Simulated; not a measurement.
# Ca2Co2O6, PBE: a self-consistent calculation at fixed positions

Program: an electronic-structure code (development build), plane waves with its own PAW datasets. The cell is a known structure type with other elements put in, at an estimated volume. It was generated, and needn't be a real material.

## Input

Lengths are in Å, energies in eV and positions fractional. Keys for the starting density, mixing and convergence are left out.

```yaml
crystal:
  lattice:
    - [3.1081433, 0.0, 0.0]
    - [1.55407165, -4.87419206, 0.0]
    - [0.0, 0.0, -7.21265857]
  atoms:
    - { symbol: Ca, position: [0.7502, 0.4996, 0.75] }
    - { symbol: Ca, position: [0.2498, 0.5004, 0.25] }
    - { symbol: Co, position: [0.0, 0.0, 0.0], spin: 3.0 }
    - { symbol: Co, position: [0.0, 0.0, 0.5], spin: 3.0 }
    - { symbol: O, position: [0.0756, 0.8488, 0.75] }
    - { symbol: O, position: [0.9244, 0.1512, 0.25] }
    - { symbol: O, position: [0.3724, 0.2552, 0.5505] }
    - { symbol: O, position: [0.6276, 0.7448, 0.0505] }
    - { symbol: O, position: [0.6276, 0.7448, 0.4495] }
    - { symbol: O, position: [0.3724, 0.2552, 0.9495] }
kpoints:
  mp_grid: { grid: [6, 4, 3], shift: [0.0, 0.5, 0.0] }
magnetization:
  spin_polarized: true
scf:
  occupations: { method: fermi_dirac, width: 0.0402 }
hamiltonian:
  pseudopotentials: { kind: paw }
  xc: pbe
basis:
  ecutwfc: 420
```

## Result

- Free energy: -17292.6759 eV per cell, -1729.2676 eV per atom (its zero depends on the PAW datasets)
- Energy extrapolated to zero smearing: -17292.6647 eV per cell
- Valence electrons: 90
- k-points at the start of the run: 24
- Spin: collinear
- Total spin moment of the cell: about 2.0 μB

Electrons near each atom are the smooth valence density's integral over a sphere (radii in Å: Ca 1.40, Co 1.39, O 0.95). The spheres may overlap, only waves up to 11 Å⁻¹ are summed, and the values aren't ionic charges. The spin moments are the program's own, from other spheres that don't overlap.

| Atom | Electrons | Spin moment, μB |
|---|---|---|
| Ca 1 | 8.66 | 0.00 |
| Ca 2 | 8.66 | 0.00 |
| Co 3 | 17.11 | 0.68 |
| Co 4 | 17.11 | 0.68 |
| O 5 | 5.62 | 0.14 |
| O 6 | 5.62 | 0.14 |
| O 7 | 5.58 | 0.06 |
| O 8 | 5.58 | 0.06 |
| O 9 | 5.58 | 0.06 |
| O 10 | 5.58 | 0.06 |

Long-wave Fourier components of the smooth valence density, as the integral over the cell of the density times exp(-iG·r), in electrons:

| h k l | d, Å | Re | Im |
|---|---|---|---|
| 0 1 0 | 4.874 | 19.8 | 0.00 |
| 0 1 1 | 4.038 | -1.93 | 0.00 |
| 0 1 -1 | 4.038 | 1.93 | 0.00 |
| 0 0 2 | 3.606 | 19.8 | 0.00 |
| 1 0 0 | 2.961 | 20.1 | 0.00 |
| 1 1 0 | 2.961 | 20.1 | 0.00 |
| 0 1 2 | 2.899 | 29.7 | 0.00 |
| 0 1 -2 | 2.899 | 29.7 | 0.00 |
| 1 0 1 | 2.739 | -2.86 | 0.00 |
| 1 0 -1 | 2.739 | 2.86 | 0.00 |
| 1 1 1 | 2.739 | 2.86 | 0.00 |
| 1 1 -1 | 2.739 | -2.86 | 0.00 |
| 0 2 0 | 2.437 | 13.7 | 0.00 |
| 0 2 1 | 2.309 | -7.04 | 0.00 |

This state isn't known to be the ground state.
